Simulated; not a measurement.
# Mn2Sr2Ga2, r2SCAN with spin-orbit coupling: a self-consistent calculation at fixed positions

Program: an electronic-structure code (development build), plane waves with its own PAW datasets. The cell is a known structure type with other elements put in, then strained and with its atoms displaced. It was generated, and needn't be a real material.

## Input

Lengths are in Å, energies in eV and positions fractional. Keys for the starting density, mixing and convergence are left out.

```yaml
crystal:
  lattice:
    - [4.580486, -0.072309, -0.02126]
    - [-0.072309, 4.516252, 0.011214]
    - [-0.035388, 0.018666, 7.588651]
  atoms:
    - { symbol: Mn, position: [0.736418, 0.257371, 0.496881] }
    - { symbol: Mn, position: [0.265782, 0.76017, 0.508537] }
    - { symbol: Sr, position: [0.252737, 0.249656, 0.165305] }
    - { symbol: Sr, position: [0.751249, 0.74417, 0.828406] }
    - { symbol: Ga, position: [0.229888, 0.244256, 0.695796] }
    - { symbol: Ga, position: [0.751032, 0.742985, 0.291573] }
kpoints:
  mp_grid: { grid: [4, 4, 3], shift: [0.0, 0.0, 0.5] }
magnetization:
  noncollinear: true
  spin_orbit: true
scf:
  occupations: { method: fermi_dirac }
hamiltonian:
  pseudopotentials: { kind: paw_fr }
  xc: r2scan
basis:
  ecutwfc: 500
```

## Result

- Free energy: -22479.5855 eV per cell, -3746.5976 eV per atom (its zero depends on the PAW datasets)
- Energy extrapolated to zero smearing: -22479.3759 eV per cell
- Valence electrons: 76
- k-points at the start of the run: 26
- Spin: spinor wavefunctions, with every site's spin moment under 0.01 μB

Electrons near each atom are the smooth valence density's integral over a sphere (radii in Å: Mn 1.40, Sr 1.40, Ga 1.40). The spheres may overlap, only waves up to 11 Å⁻¹ are summed, and the values aren't ionic charges.

| Atom | Electrons |
|---|---|
| Mn 1 | 14.08 |
| Mn 2 | 14.08 |
| Sr 3 | 7.98 |
| Sr 4 | 7.99 |
| Ga 5 | 12.03 |
| Ga 6 | 11.97 |

Long-wave Fourier components of the smooth valence density, as its integral over the cell times exp(-iG·r), in electrons:

| h k l | d, Å | Re | Im |
|---|---|---|---|
| 0 0 1 | 7.588 | -27.1 | 0.36 |
| 1 0 0 | 4.579 | -0.94 | 0.12 |
| 0 1 0 | 4.514 | -0.09 | 0.00 |
| 1 0 -1 | 3.936 | -8.45 | -0.73 |
| 1 0 1 | 3.904 | 11.9 | 1.79 |
| 0 1 1 | 3.888 | 8.17 | 1.26 |
| 0 1 -1 | 3.872 | -8.79 | -0.02 |
| 0 0 2 | 3.794 | 0.30 | -2.40 |
| 1 -1 0 | 3.267 | 7.49 | -0.99 |
| 1 1 0 | 3.165 | -7.20 | -3.29 |
| 1 -1 -1 | 3.012 | 21.1 | 1.22 |
| 1 -1 1 | 2.990 | 18.6 | 0.21 |
| 1 0 -2 | 2.935 | 16.3 | -0.58 |
| 1 1 -1 | 2.924 | -20.8 | 1.24 |

A later search on this cell and these settings reached a lower state, so the state above isn't the ground state.
